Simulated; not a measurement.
# TiCs2Cl6, PBE: a self-consistent calculation at fixed positions

Program: an electronic-structure code (development build), plane waves with its own PAW datasets. The cell is disordered. It was generated, and needn't be a real material.

## Input

Lengths are in Å, energies in eV and positions fractional. Keys for the starting density, mixing and convergence are left out.

```yaml
crystal:
  lattice:
    - [6.601809, -0.48915, -0.695027]
    - [0.794809, 6.172137, -1.596901]
    - [-0.003061, -0.969211, 6.99455]
  atoms:
    - { symbol: Ti, position: [0.94448, 0.778007, 0.559187] }
    - { symbol: Cs, position: [0.97486, 0.403489, 0.865346] }
    - { symbol: Cs, position: [0.416824, 0.978545, 0.436747] }
    - { symbol: Cl, position: [0.025279, 0.987222, 0.087664] }
    - { symbol: Cl, position: [0.296459, 0.83598, 0.840331] }
    - { symbol: Cl, position: [0.46961, 0.549998, 0.971445] }
    - { symbol: Cl, position: [0.525207, 0.534042, 0.615213] }
    - { symbol: Cl, position: [0.679493, 0.471082, 0.256191] }
    - { symbol: Cl, position: [0.39744, 0.218854, 0.078932] }
kpoints:
  mp_grid: { grid: [3, 3, 3], shift: [0.5, 0.5, 0.0] }
magnetization:
  spin_polarized: false
scf:
  occupations: { method: fermi_dirac }
  lower_state_search: "off"
hamiltonian:
  pseudopotentials: { kind: paw }
  xc: pbe
basis:
  ecutwfc: 420
```

## Result

- Free energy: -20318.4932 eV per cell, -2257.6104 eV per atom (its zero depends on the PAW datasets)
- Energy extrapolated to zero smearing: -20318.2506 eV per cell
- Valence electrons: 72
- k-points at the start of the run: 14
- Spin: not polarised

Electrons near each atom are the smooth valence density's integral over a sphere (radii in Å: Ti 1.40, Cs 1.40, Cl 1.28). The spheres may overlap, only waves up to 11 Å⁻¹ are summed, and the values aren't ionic charges.

| Atom | Electrons |
|---|---|
| Ti 1 | 10.34 |
| Cs 2 | 6.69 |
| Cs 3 | 6.69 |
| Cl 4 | 6.15 |
| Cl 5 | 6.16 |
| Cl 6 | 6.20 |
| Cl 7 | 6.16 |
| Cl 8 | 6.15 |
| Cl 9 | 6.19 |

Long-wave Fourier components of the smooth valence density, as the integral over the cell of the density times exp(-iG·r), in electrons:

| h k l | d, Å | Re | Im |
|---|---|---|---|
| 1 0 0 | 6.620 | -4.68 | -3.92 |
| 0 0 1 | 6.521 | 3.73 | 4.15 |
| 0 1 0 | 5.941 | -4.24 | 8.76 |
| 0 1 -1 | 5.542 | 5.27 | -7.48 |
| 1 0 -1 | 4.816 | -5.09 | -12.9 |
| 1 1 0 | 4.527 | 8.19 | -5.42 |
| 1 0 1 | 4.492 | 2.44 | -3.08 |
| 1 1 -1 | 4.481 | 6.93 | -7.43 |
| 1 -1 0 | 4.324 | 8.31 | -16.6 |
| 1 -1 1 | 4.050 | -5.20 | 2.28 |
| 0 1 1 | 3.750 | -10.2 | -14.7 |
| 0 1 -2 | 3.454 | 3.88 | 6.58 |
| 2 0 0 | 3.310 | 17.6 | 11.2 |
| 1 -1 -1 | 3.278 | 5.16 | 9.61 |

This state isn't known to be the ground state.
